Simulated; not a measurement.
# Be2Ag, PBEsol: a self-consistent calculation at fixed positions

Program: an electronic-structure code (development build), plane waves with its own PAW datasets. The cell is a known structure type with other elements put in, then strained and with its atoms displaced. It was generated, and needn't be a real material.

## Input

Lengths are in Å, energies in eV and positions fractional. Keys for the starting density, mixing and convergence are left out.

```yaml
crystal:
  lattice:
    - [-0.005113, 2.708187, 2.728704]
    - [2.752946, -0.028242, 2.751833]
    - [2.767596, 2.745967, -0.042892]
  atoms:
    - { symbol: Be, position: [0.219113, 0.234147, 0.275216] }
    - { symbol: Be, position: [0.765837, 0.710956, 0.726341] }
    - { symbol: Ag, position: [0.999711, 0.026891, 0.969618] }
kpoints:
  mp_grid: { grid: [6, 6, 6], shift: [0.0, 0.0, 0.0] }
magnetization:
  spin_polarized: false
scf:
  occupations: { method: fermi_dirac }
  lower_state_search: "off"
hamiltonian:
  pseudopotentials: { kind: paw }
  xc: pbesol
basis:
  ecutwfc: 420
```

## Result

- Free energy: -7701.1633 eV per cell, -2567.0544 eV per atom (its zero depends on the PAW datasets)
- Energy extrapolated to zero smearing: -7701.1445 eV per cell
- Valence electrons: 23
- k-points at the start of the run: 112
- Spin: not polarised

Electrons near each atom are the smooth valence density's integral over a sphere (radii in Å: Be 1.31, Ag 1.40). The spheres may overlap, only waves up to 11 Å⁻¹ are summed, and the values aren't ionic charges.

| Atom | Electrons |
|---|---|
| Be 1 | 1.86 |
| Be 2 | 1.87 |
| Ag 3 | 18.43 |

Long-wave Fourier components of the smooth valence density, as its integral over the cell times exp(-iG·r), in electrons:

| h k l | d, Å | Re | Im |
|---|---|---|---|
| 0 0 1 | 3.218 | 12.7 | 2.53 |
| 0 1 0 | 3.196 | 12.8 | -2.27 |
| 1 0 0 | 3.160 | 13.2 | 0.03 |
| 1 1 1 | 3.152 | 13.1 | 0.30 |
| 0 1 1 | 2.763 | 11.1 | 0.12 |
| 1 1 0 | 2.761 | 10.9 | -2.17 |
| 1 0 1 | 2.741 | 10.7 | 2.23 |
| 0 1 -1 | 1.969 | 7.53 | -2.82 |
| 1 0 -1 | 1.960 | 7.88 | -1.50 |
| 1 1 2 | 1.949 | 7.76 | 1.70 |
| 1 2 1 | 1.946 | 7.85 | -1.13 |
| 1 -1 0 | 1.942 | 7.81 | 1.34 |
| 2 1 1 | 1.922 | 7.83 | 0.21 |
| 1 1 -1 | 1.679 | 5.83 | -2.21 |

This state isn't known to be the ground state.
